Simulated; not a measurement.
# S4GaInCdBi, r2SCAN: a self-consistent calculation at fixed positions

Program: an electronic-structure code (development build), plane waves with its own PAW datasets. The cell is a crystal's, with a point defect. It was generated, and needn't be a real material.

## Input

Lengths are in Å, energies in eV and positions fractional. Keys for the starting density, mixing and convergence are left out.

```yaml
crystal:
  lattice:
    - [4.234922, -0.003414, 0.019549]
    - [-2.120417, 3.597481, -0.009722]
    - [0.063539, 0.000198, 13.689373]
  atoms:
    - { symbol: S, position: [0.013024, 0.005992, 0.337845] }
    - { symbol: S, position: [0.322868, 0.673195, 0.099003] }
    - { symbol: Ga, position: [0.342503, 0.68305, 0.281539] }
    - { symbol: In, position: [0.330644, 0.656248, 0.809882] }
    - { symbol: Cd, position: [0.025593, 0.016985, 0.535285] }
    - { symbol: S, position: [0.638184, 0.313098, 0.91886] }
    - { symbol: S, position: [0.330049, 0.654677, 0.616774] }
    - { symbol: Bi, position: [0.637772, 0.296835, 0.210688] }
kpoints:
  mp_grid: { grid: [5, 5, 2], shift: [0.0, 0.5, 0.0] }
magnetization:
  spin_polarized: false
scf:
  occupations: { method: fermi_dirac, width: 0.0687 }
  lower_state_search: "off"
hamiltonian:
  pseudopotentials: { kind: paw }
  xc: r2scan
basis:
  ecutwfc: 500
```

## Result

- Free energy: -33703.7985 eV per cell, -4212.9748 eV per atom (its zero depends on the PAW datasets)
- Energy extrapolated to zero smearing: -33703.7648 eV per cell
- Valence electrons: 85
- k-points at the start of the run: 26
- Spin: not polarised

Electrons near each atom are the smooth valence density's integral over a sphere (radii in Å: S 1.32, Ga 1.40, In 1.40, Cd 1.40, Bi 1.40). The spheres may overlap, only waves up to 11 Å⁻¹ are summed, and the values aren't ionic charges.

| Atom | Electrons |
|---|---|
| S 1 | 5.37 |
| S 2 | 5.20 |
| Ga 3 | 12.43 |
| In 4 | 11.21 |
| Cd 5 | 18.60 |
| S 6 | 5.04 |
| S 7 | 5.26 |
| Bi 8 | 12.96 |

Long-wave Fourier components of the smooth valence density, as its integral over the cell times exp(-iG·r), in electrons:

| h k l | d, Å | Re | Im |
|---|---|---|---|
| 0 0 1 | 13.689 | -10.9 | -12.1 |
| 0 0 2 | 6.845 | -11.5 | -2.59 |
| 0 0 3 | 4.563 | -17.5 | 26.4 |
| 1 -1 0 | 3.652 | -1.19 | 10.0 |
| 1 0 0 | 3.647 | -2.99 | -14.9 |
| 0 1 0 | 3.596 | 1.84 | 8.28 |
| 1 -1 1 | 3.535 | -24.8 | 3.67 |
| 1 0 1 | 3.531 | -14.8 | 11.4 |
| 1 -1 -1 | 3.521 | -14.2 | -8.67 |
| 1 0 -1 | 3.517 | -24.5 | -1.35 |
| 0 1 1 | 3.478 | -22.9 | -0.43 |
| 0 1 -1 | 3.478 | -13.9 | -3.52 |
| 0 0 4 | 3.422 | 12.3 | -21.4 |
| 1 -1 2 | 3.232 | 17.1 | -11.0 |

This state isn't known to be the ground state.
